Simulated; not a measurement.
# MnV, r2SCAN: a self-consistent calculation at fixed positions

Program: an electronic-structure code (development build), plane waves with its own PAW datasets. The cell is disordered. It was generated, and needn't be a real material.

## Input

Lengths are in Å, energies in eV and positions fractional. Keys for the starting density, mixing and convergence are left out.

```yaml
crystal:
  lattice:
    - [3.34471, 0.061128, -0.23523]
    - [0.083532, 2.920337, 0.279014]
    - [-0.338149, -0.056309, 2.583286]
  atoms:
    - { symbol: Mn, position: [0.716718, 0.727241, 0.786514] }
    - { symbol: V, position: [0.240496, 0.184788, 0.166694] }
kpoints:
  mp_grid: { grid: [6, 6, 7], shift: [0.5, 0.5, 0.5] }
magnetization:
  spin_polarized: false
scf:
  occupations: { method: fermi_dirac }
  lower_state_search: "off"
hamiltonian:
  pseudopotentials: { kind: paw }
  xc: r2scan
basis:
  ecutwfc: 500
```

## Result

- Free energy: -6820.2316 eV per cell, -3410.1158 eV per atom (its zero depends on the PAW datasets)
- Energy extrapolated to zero smearing: -6820.1989 eV per cell
- Valence electrons: 28
- k-points at the start of the run: 126
- Spin: not polarised

Electrons near each atom are the smooth valence density's integral over a sphere (radii in Å: Mn 1.40, V 1.40). The spheres may overlap, only waves up to 11 Å⁻¹ are summed, and the values aren't ionic charges.

| Atom | Electrons |
|---|---|
| Mn 1 | 15.07 |
| V 2 | 12.64 |

Long-wave Fourier components of the smooth valence density, as its integral over the cell times exp(-iG·r), in electrons:

| h k l | d, Å | Re | Im |
|---|---|---|---|
| 1 0 0 | 3.281 | -1.76 | 1.92 |
| 0 1 0 | 2.923 | 1.83 | 2.68 |
| 0 0 1 | 2.546 | 5.78 | 2.73 |
| 1 1 0 | 2.245 | -13.6 | -5.78 |
| 1 0 -1 | 2.244 | 13.3 | 0.66 |
| 1 -1 0 | 2.126 | 13.5 | -1.55 |
| 0 1 1 | 1.999 | -10.8 | -3.88 |
| 0 1 -1 | 1.849 | 11.4 | 1.89 |
| 1 0 1 | 1.839 | -10.9 | -2.65 |
| 1 -1 -1 | 1.808 | 5.76 | -3.15 |
| 1 1 -1 | 1.753 | -3.76 | 0.59 |
| 2 0 0 | 1.641 | -9.60 | -2.88 |
| 1 1 1 | 1.622 | -2.83 | -3.40 |
| 2 0 -1 | 1.527 | -4.68 | 0.70 |

This state isn't known to be the ground state.
